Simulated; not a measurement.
# Sn7GeRh4, r2SCAN +U: a self-consistent calculation at fixed positions

Program: an electronic-structure code (development build), plane waves with its own PAW datasets. The cell is a crystal's, with a point defect. It was generated, and needn't be a real material.

## Input

Lengths are in Å, energies in eV and positions fractional. Keys for the starting density, mixing and convergence are left out.

```yaml
crystal:
  lattice:
    - [-6.660136, 0.060293, 5.990769]
    - [3.16486, -3.102502, 2.773988]
    - [3.159366, 3.151806, 2.836091]
  atoms:
    - { symbol: Sn, position: [0.420532, 0.900505, 0.251109] }
    - { symbol: Sn, position: [0.928871, 0.361037, 0.714639] }
    - { symbol: Sn, position: [0.356119, 0.467712, 0.841484] }
    - { symbol: Sn, position: [0.836604, 9.4e-05, 0.273788] }
    - { symbol: Sn, position: [0.094733, 0.610288, 0.266351] }
    - { symbol: Sn, position: [0.591195, 0.065637, 0.79212] }
    - { symbol: Sn, position: [0.159984, 0.929936, 0.691697] }
    - { symbol: Ge, position: [0.667186, 0.448069, 0.196511] }
    - { symbol: Rh, position: [0.123193, 0.12225, 0.157267] }
    - { symbol: Rh, position: [0.612892, 0.610646, 0.607496] }
    - { symbol: Rh, position: [0.378698, 0.403247, 0.393244] }
    - { symbol: Rh, position: [0.867871, 0.887183, 0.900084] }
kpoints:
  mp_grid: { grid: [2, 4, 4], shift: [0.0, 0.0, 0.0] }
magnetization:
  spin_polarized: false
scf:
  occupations: { method: fermi_dirac }
  lower_state_search: "off"
hamiltonian:
  pseudopotentials: { kind: paw }
  xc: r2scan
  hubbard:
    projectors: all-electron-ortho-atomic
    sites: [{ species: Rh, l: d, u: 3.78, j: 0.99 }]
basis:
  ecutwfc: 500
```

## Result

- Free energy: -72228.3939 eV per cell, -6019.0328 eV per atom (its zero depends on the PAW datasets)
- Energy extrapolated to zero smearing: -72228.3205 eV per cell
- Valence electrons: 180
- k-points at the start of the run: 20
- Spin: not polarised

Electrons near each atom are the smooth valence density's integral over a sphere (radii in Å: Sn 1.40, Ge 1.40, Rh 1.40). The spheres may overlap, only waves up to 11 Å⁻¹ are summed, and the values aren't ionic charges.

| Atom | Electrons |
|---|---|
| Sn 1 | 12.36 |
| Sn 2 | 12.35 |
| Sn 3 | 12.34 |
| Sn 4 | 12.49 |
| Sn 5 | 12.35 |
| Sn 6 | 12.29 |
| Sn 7 | 12.25 |
| Ge 8 | 12.74 |
| Rh 9 | 16.49 |
| Rh 10 | 16.47 |
| Rh 11 | 16.56 |
| Rh 12 | 16.73 |

Eigenvalues of the Hubbard occupation matrices (for one spin):

- Rh 9 4d: 0.82 0.84 0.88 0.89 0.89
- Rh 10 4d: 0.82 0.83 0.86 0.88 0.90
- Rh 11 4d: 0.81 0.83 0.86 0.90 0.90
- Rh 12 4d: 0.83 0.84 0.88 0.89 0.90

Long-wave Fourier components of the smooth valence density, as its integral over the cell times exp(-iG·r), in electrons:

| h k l | d, Å | Re | Im |
|---|---|---|---|
| 1 0 0 | 8.900 | -2.30 | 0.62 |
| 0 0 1 | 5.049 | 0.65 | -6.66 |
| 0 1 0 | 4.984 | 0.91 | -0.32 |
| 1 -1 0 | 4.503 | 30.7 | 4.04 |
| 1 0 -1 | 4.499 | 28.1 | 7.21 |
| 2 0 0 | 4.450 | 4.72 | -2.09 |
| 1 0 1 | 4.291 | 2.54 | 3.10 |
| 1 1 0 | 4.209 | 17.3 | 4.14 |
| 0 1 1 | 4.200 | 16.4 | -2.03 |
| 1 -1 -1 | 3.975 | 4.38 | 2.89 |
| 1 1 1 | 3.643 | -3.91 | 7.00 |
| 2 -1 0 | 3.458 | -5.73 | 1.11 |
| 2 0 -1 | 3.434 | -2.00 | -0.89 |
| 2 0 1 | 3.251 | -6.11 | 7.85 |

This state isn't known to be the ground state.
